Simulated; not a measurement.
# Ni4Si4Ho2, r2SCAN: a self-consistent calculation at fixed positions

Program: an electronic-structure code (development build), plane waves with its own PAW datasets. The cell is a known structure type with other elements put in, at an estimated volume. It was generated, and needn't be a real material.

## Input

Lengths are in Å, energies in eV and positions fractional. Keys for the starting density, mixing and convergence are left out.

```yaml
crystal:
  lattice:
    - [4.620927, 2.856283, 0.0]
    - [4.620927, -2.856283, 0.0]
    - [-0.058345, -2.856283, -6.070165]
  atoms:
    - { symbol: Ni, position: [0.522, 0.5345, 0.8001] }
    - { symbol: Ni, position: [0.1654, 0.2781, 0.6999] }
    - { symbol: Ni, position: [0.478, 0.4655, 0.1999] }
    - { symbol: Ni, position: [0.8346, 0.7219, 0.3001] }
    - { symbol: Si, position: [0.475, 0.845, 0.978] }
    - { symbol: Si, position: [0.677, 0.503, 0.522] }
    - { symbol: Si, position: [0.525, 0.155, 0.022] }
    - { symbol: Si, position: [0.323, 0.497, 0.478] }
    - { symbol: Ho, position: [0.8697, 0.8803, 0.75] }
    - { symbol: Ho, position: [0.1303, 0.1197, 0.25] }
kpoints:
  mp_grid: { grid: [4, 4, 3], shift: [0.0, 0.5, 0.5] }
magnetization:
  spin_polarized: false
scf:
  occupations: { method: fermi_dirac }
  lower_state_search: standard
hamiltonian:
  pseudopotentials: { kind: paw }
  xc: r2scan
basis:
  ecutwfc: 500
```

## Result

- Free energy: -48596.0408 eV per cell, -4859.6041 eV per atom (its zero depends on the PAW datasets)
- Energy extrapolated to zero smearing: -48595.6230 eV per cell
- Valence electrons: 130
- k-points at the start of the run: 24
- Spin: not polarised

Electrons near each atom are the smooth valence density's integral over a sphere (radii in Å: Ni 1.38, Si 1.40, Ho 1.40). The spheres may overlap, only waves up to 11 Å⁻¹ are summed, and the values aren't ionic charges.

| Atom | Electrons |
|---|---|
| Ni 1 | 18.12 |
| Ni 2 | 18.12 |
| Ni 3 | 18.12 |
| Ni 4 | 18.12 |
| Si 5 | 4.34 |
| Si 6 | 4.34 |
| Si 7 | 4.34 |
| Si 8 | 4.34 |
| Ho 9 | 18.91 |
| Ho 10 | 18.91 |

Long-wave Fourier components of the smooth valence density, as the integral over the cell of the density times exp(-iG·r), in electrons:

| h k l | d, Å | Re | Im |
|---|---|---|---|
| 0 1 0 | 4.519 | -13.9 | 0.00 |
| 1 0 -1 | 4.519 | -13.9 | 0.00 |
| 0 1 1 | 4.503 | -0.90 | 0.00 |
| 1 0 0 | 4.503 | 0.90 | 0.00 |
| 1 1 -1 | 3.694 | 24.2 | 0.00 |
| 1 1 1 | 3.660 | 4.29 | 0.00 |
| 0 1 -1 | 3.117 | -4.13 | 0.00 |
| 1 0 -2 | 3.117 | 4.12 | 0.00 |
| 0 1 2 | 3.102 | -15.6 | 0.00 |
| 1 0 1 | 3.102 | -15.6 | 0.00 |
| 0 0 2 | 3.035 | -67.4 | 0.00 |
| 1 -1 -1 | 2.856 | 19.9 | 0.00 |
| 1 2 0 | 2.651 | -43.0 | 0.00 |
| 2 1 -1 | 2.651 | 43.0 | 0.00 |

This state isn't known to be the ground state. Spin polarisation was switched off, and a magnetic state may lie much lower.
